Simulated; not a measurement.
# Ca2Ir4, HSE06: a self-consistent calculation at fixed positions

Program: an electronic-structure code (development build), plane waves with its own PAW datasets. The cell is a known structure type with other elements put in, at an estimated volume. It was generated, and needn't be a real material.

## Input

Lengths are in Å, energies in eV and positions fractional. Keys for the starting density, mixing and convergence are left out.

```yaml
crystal:
  lattice:
    - [0.0, 3.783387, 3.783387]
    - [3.783387, 0.0, 3.783387]
    - [3.783387, 3.783387, 0.0]
  atoms:
    - { symbol: Ca, position: [0.0, 0.0, 0.0] }
    - { symbol: Ca, position: [0.25, 0.25, 0.25] }
    - { symbol: Ir, position: [0.625, 0.625, 0.625] }
    - { symbol: Ir, position: [0.125, 0.625, 0.625] }
    - { symbol: Ir, position: [0.625, 0.625, 0.125] }
    - { symbol: Ir, position: [0.625, 0.125, 0.625] }
kpoints:
  mp_grid: { grid: [3, 3, 3], shift: [0, 0, 0] }
magnetization:
  spin_polarized: false
scf:
  occupations: { method: fermi_dirac }
hamiltonian:
  pseudopotentials: { kind: paw }
  xc: hse06
basis:
  ecutwfc: 420
```

## Result

The hybrid ran on the mesh above. Its free energy and density were then corrected to a 4×4×4 mesh, by adding the change that a PBE run showed between the two meshes.

- Free energy: -51385.5477 eV per cell, -8564.2580 eV per atom (its zero depends on the PAW datasets)
- Valence electrons: 88
- k-points at the start of the run: 4
- Spin: not polarised

Electrons near each atom are the smooth valence density's integral over a sphere (radii in Å: Ca 1.40, Ir 1.40). The spheres may overlap, only waves up to 11 Å⁻¹ are summed, and the values aren't ionic charges.

| Atom | Electrons |
|---|---|
| Ca 1 | 8.56 |
| Ca 2 | 8.56 |
| Ir 3 | 16.08 |
| Ir 4 | 16.08 |
| Ir 5 | 16.08 |
| Ir 6 | 16.08 |

Long-wave Fourier components of the smooth valence density, as its integral over the cell times exp(-iG·r), in electrons:

| h k l | d, Å | Re | Im |
|---|---|---|---|
| 0 0 1 | 4.369 | -11.2 | 11.2 |
| 0 1 0 | 4.369 | -11.2 | 11.2 |
| 1 0 0 | 4.369 | -11.2 | 11.2 |
| 1 1 1 | 4.369 | -11.2 | -11.2 |
| 0 1 -1 | 2.675 | 9.91 | 0.00 |
| 1 0 -1 | 2.675 | 9.91 | 0.00 |
| 1 1 2 | 2.675 | 9.91 | 0.00 |
| 1 2 1 | 2.675 | 9.91 | 0.00 |
| 1 -1 0 | 2.675 | 9.91 | 0.00 |
| 2 1 1 | 2.675 | 9.91 | 0.00 |
| 0 1 2 | 2.281 | 14.3 | 14.3 |
| 0 2 1 | 2.281 | 14.3 | 14.3 |
| 1 0 2 | 2.281 | 14.3 | 14.3 |
| 1 2 2 | 2.281 | 14.3 | -14.3 |

This state isn't known to be the ground state.
